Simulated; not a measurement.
# Cs2N2O6Ga6H6Sr3, RPBE: a self-consistent calculation at fixed positions

Program: an electronic-structure code (development build), plane waves with its own PAW datasets. The cell is a stack of two films. It was generated, and needn't be a real material.

## Input

Lengths are in Å, energies in eV and positions fractional. Keys for the starting density, mixing and convergence are left out.

```yaml
crystal:
  lattice:
    - [5.062068, -0.038244, 0.010674]
    - [0.037688, -4.908257, 0.017445]
    - [0.038479, -0.063818, 17.604615]
  atoms:
    - { symbol: Cs, position: [0.696741, 0.648881, 0.153123] }
    - { symbol: Cs, position: [0.507198, 0.158794, 0.339634] }
    - { symbol: "N", position: [0.098367, 0.148037, 0.15165] }
    - { symbol: "N", position: [0.10422, 0.644531, 0.338189] }
    - { symbol: O, position: [0.97317, 0.139865, 0.219119] }
    - { symbol: O, position: [0.985459, 0.159108, 0.08733] }
    - { symbol: O, position: [0.218914, 0.640123, 0.034959] }
    - { symbol: O, position: [0.213259, 0.647793, 0.270415] }
    - { symbol: O, position: [0.336307, 0.141058, 0.155562] }
    - { symbol: O, position: [0.86397, 0.661646, 0.339076] }
    - { symbol: Ga, position: [0.152976, 0.557481, 0.568347] }
    - { symbol: Ga, position: [0.159057, 0.052655, 0.765233] }
    - { symbol: Ga, position: [0.16777, 0.55254, 0.95955] }
    - { symbol: Ga, position: [0.222689, 0.565883, 0.435149] }
    - { symbol: Ga, position: [0.22493, 0.061618, 0.632883] }
    - { symbol: Ga, position: [0.228892, 0.54767, 0.828604] }
    - { symbol: H, position: [0.801166, 0.557631, 0.563286] }
    - { symbol: H, position: [0.79205, 0.043957, 0.761924] }
    - { symbol: H, position: [0.800325, 0.56431, 0.95585] }
    - { symbol: H, position: [0.587578, 0.550519, 0.438178] }
    - { symbol: H, position: [0.597332, 0.043506, 0.630882] }
    - { symbol: H, position: [0.593919, 0.545426, 0.824664] }
    - { symbol: Sr, position: [0.705198, 0.059335, 0.501452] }
    - { symbol: Sr, position: [0.68888, 0.535557, 0.69439] }
    - { symbol: Sr, position: [0.69378, 0.061154, 0.889086] }
kpoints:
  mp_grid: { grid: [4, 4, 1], shift: [0.5, 0.5, 0.0] }
magnetization:
  spin_polarized: false
scf:
  occupations: { method: fermi_dirac }
  lower_state_search: "off"
hamiltonian:
  pseudopotentials: { kind: paw }
  xc: rpbe
basis:
  ecutwfc: 420
```

## Result

- Free energy: -49019.2116 eV per cell, -1960.7685 eV per atom (its zero depends on the PAW datasets)
- Energy extrapolated to zero smearing: -49019.1453 eV per cell
- Valence electrons: 178
- k-points at the start of the run: 8
- Spin: not polarised

Electrons near each atom are the smooth valence density's integral over a sphere (radii in Å: Cs 1.40, N 1.02, O 0.95, Ga 1.40, H 0.66, Sr 1.40). The spheres may overlap, only waves up to 11 Å⁻¹ are summed, and the values aren't ionic charges.

| Atom | Electrons |
|---|---|
| Cs 1 | 6.74 |
| Cs 2 | 6.77 |
| N 3 | 6.59 |
| N 4 | 6.14 |
| O 5 | 5.82 |
| O 6 | 5.93 |
| O 7 | 5.97 |
| O 8 | 5.84 |
| O 9 | 6.08 |
| O 10 | 6.07 |
| Ga 11 | 12.10 |
| Ga 12 | 12.11 |
| Ga 13 | 14.13 |
| Ga 14 | 12.50 |
| Ga 15 | 12.08 |
| Ga 16 | 12.12 |
| H 17 | 0.67 |
| H 18 | 0.66 |
| H 19 | 0.64 |
| H 20 | 0.64 |
| H 21 | 0.65 |
| H 22 | 0.65 |
| Sr 23 | 8.02 |
| Sr 24 | 8.03 |
| Sr 25 | 7.97 |

Long-wave Fourier components of the smooth valence density, as its integral over the cell times exp(-iG·r), in electrons:

| h k l | d, Å | Re | Im |
|---|---|---|---|
| 0 0 1 | 17.604 | -6.82 | 6.49 |
| 0 0 2 | 8.802 | -6.08 | 0.02 |
| 0 0 3 | 5.868 | -6.35 | 1.14 |
| 1 0 0 | 5.062 | 27.2 | -46.3 |
| 0 1 0 | 4.908 | -16.8 | 4.78 |
| 1 0 1 | 4.870 | 16.6 | -1.62 |
| 1 0 -1 | 4.859 | -6.76 | 2.02 |
| 0 1 1 | 4.736 | 3.38 | -1.24 |
| 0 1 -1 | 4.719 | -1.49 | -7.35 |
| 0 0 4 | 4.401 | -10.6 | -3.62 |
| 1 0 2 | 4.396 | 0.37 | -8.29 |
| 1 0 -2 | 4.380 | 0.31 | 2.73 |
| 0 1 2 | 4.300 | -35.1 | -12.1 |
| 0 1 -2 | 4.274 | -3.89 | 29.2 |

This state isn't known to be the ground state.
